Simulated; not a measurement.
# O2I2Bi2, PBE: a self-consistent calculation at fixed positions

Program: an electronic-structure code (development build), plane waves with its own PAW datasets. The cell is a crystal's, with a point defect. It was generated, and needn't be a real material.

## Input

Lengths are in Å, energies in eV and positions fractional. Keys for the starting density, mixing and convergence are left out.

```yaml
crystal:
  lattice:
    - [3.970761, 0.013509, 0.003165]
    - [0.013509, 3.945055, -0.005327]
    - [0.007263, -0.012223, 9.029436]
  atoms:
    - { symbol: O, position: [0.243965, 0.250413, 0.635679] }
    - { symbol: I, position: [0.748497, 0.773818, 0.353981] }
    - { symbol: Bi, position: [0.230354, 0.250698, 0.211689] }
    - { symbol: Bi, position: [0.742419, 0.744703, 0.79176] }
    - { symbol: I, position: [0.775113, 0.252127, 0.008118] }
    - { symbol: O, position: [0.257956, 0.781711, 0.996152] }
kpoints:
  mp_grid: { grid: [5, 5, 2], shift: [0.0, 0.0, 0.5] }
magnetization:
  spin_polarized: false
scf:
  occupations: { method: gaussian, width: 0.0685 }
  lower_state_search: "off"
hamiltonian:
  pseudopotentials: { kind: paw }
  xc: pbe
basis:
  ecutwfc: 420
```

## Result

- Free energy: -40945.5684 eV per cell, -6824.2614 eV per atom (its zero depends on the PAW datasets)
- Energy extrapolated to zero smearing: -40945.5684 eV per cell
- Valence electrons: 76
- k-points at the start of the run: 25
- Spin: not polarised

Electrons near each atom are the smooth valence density's integral over a sphere (radii in Å: O 0.95, I 1.40, Bi 1.40). The spheres may overlap, only waves up to 11 Å⁻¹ are summed, and the values aren't ionic charges.

| Atom | Electrons |
|---|---|
| O 1 | 5.29 |
| I 2 | 15.14 |
| Bi 3 | 12.84 |
| Bi 4 | 12.56 |
| I 5 | 15.36 |
| O 6 | 5.50 |

Long-wave Fourier components of the smooth valence density, as its integral over the cell times exp(-iG·r), in electrons:

| h k l | d, Å | Re | Im |
|---|---|---|---|
| 0 0 1 | 9.029 | 14.9 | -8.83 |
| 0 0 2 | 4.515 | -4.60 | 6.53 |
| 1 0 0 | 3.971 | 2.50 | 14.1 |
| 0 1 0 | 3.945 | 2.29 | -0.30 |
| 1 0 1 | 3.637 | -2.50 | 1.55 |
| 1 0 -1 | 3.633 | 5.82 | 4.34 |
| 0 1 -1 | 3.619 | 5.45 | -8.55 |
| 0 1 1 | 3.611 | -6.06 | -11.7 |
| 0 0 3 | 3.010 | 16.8 | -2.13 |
| 1 0 2 | 2.984 | -19.5 | 2.44 |
| 1 0 -2 | 2.979 | 21.2 | 4.51 |
| 0 1 -2 | 2.975 | 23.3 | -8.78 |
| 0 1 2 | 2.967 | -22.1 | -5.92 |
| 1 1 0 | 2.808 | -14.6 | -2.94 |

This state isn't known to be the ground state.
